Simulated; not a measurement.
# RbBr, PBE: a self-consistent calculation at fixed positions

Program: an electronic-structure code (development build), plane waves with its own PAW datasets. The cell is a known structure type with other elements put in, at an estimated volume. It was generated, and needn't be a real material.

## Input

Lengths are in Å, energies in eV and positions fractional. Keys for the starting density, mixing and convergence are left out.

```yaml
crystal:
  lattice:
    - [0.0, 3.47435, 3.47435]
    - [3.47435, 0.0, 3.47435]
    - [3.47435, 3.47435, 0.0]
  atoms:
    - { symbol: Rb, position: [0.0, 0.0, 0.0] }
    - { symbol: Br, position: [0.5, 0.5, 0.5] }
kpoints:
  mp_grid: { grid: [5, 5, 5], shift: [0.0, 0.0, 0.0] }
magnetization:
  spin_polarized: false
scf:
  occupations: { method: fermi_dirac, width: 0.0119 }
  lower_state_search: "off"
hamiltonian:
  pseudopotentials: { kind: paw }
  xc: pbe
basis:
  ecutwfc: 420
```

## Result

- Free energy: -6054.0677 eV per cell, -3027.0339 eV per atom (its zero depends on the PAW datasets)
- Energy extrapolated to zero smearing: -6054.0677 eV per cell
- Valence electrons: 16
- k-points at the start of the run: 10
- Spin: not polarised

Electrons near each atom are the smooth valence density's integral over a sphere (radii in Å: Rb 1.40, Br 1.40). The spheres may overlap, only waves up to 11 Å⁻¹ are summed, and the values aren't ionic charges.

| Atom | Electrons |
|---|---|
| Rb 1 | 7.45 |
| Br 2 | 6.10 |

Long-wave Fourier components of the smooth valence density, as its integral over the cell times exp(-iG·r), in electrons:

| h k l | d, Å | Re | Im |
|---|---|---|---|
| 0 0 1 | 4.012 | 1.19 | 0.00 |
| 0 1 0 | 4.012 | 1.19 | 0.00 |
| 1 0 0 | 4.012 | 1.19 | 0.00 |
| 1 1 1 | 4.012 | 1.19 | 0.00 |
| 0 1 1 | 3.474 | 8.64 | 0.00 |
| 1 0 1 | 3.474 | 8.64 | 0.00 |
| 1 1 0 | 3.474 | 8.64 | 0.00 |
| 1 2 1 | 2.457 | 4.79 | 0.00 |
| 2 1 1 | 2.457 | 4.79 | 0.00 |
| 0 1 -1 | 2.457 | 4.79 | 0.00 |
| 1 0 -1 | 2.457 | 4.79 | 0.00 |
| 1 1 2 | 2.457 | 4.79 | 0.00 |
| 1 -1 0 | 2.457 | 4.79 | 0.00 |
| 0 1 2 | 2.095 | 1.20 | 0.00 |

This state isn't known to be the ground state.
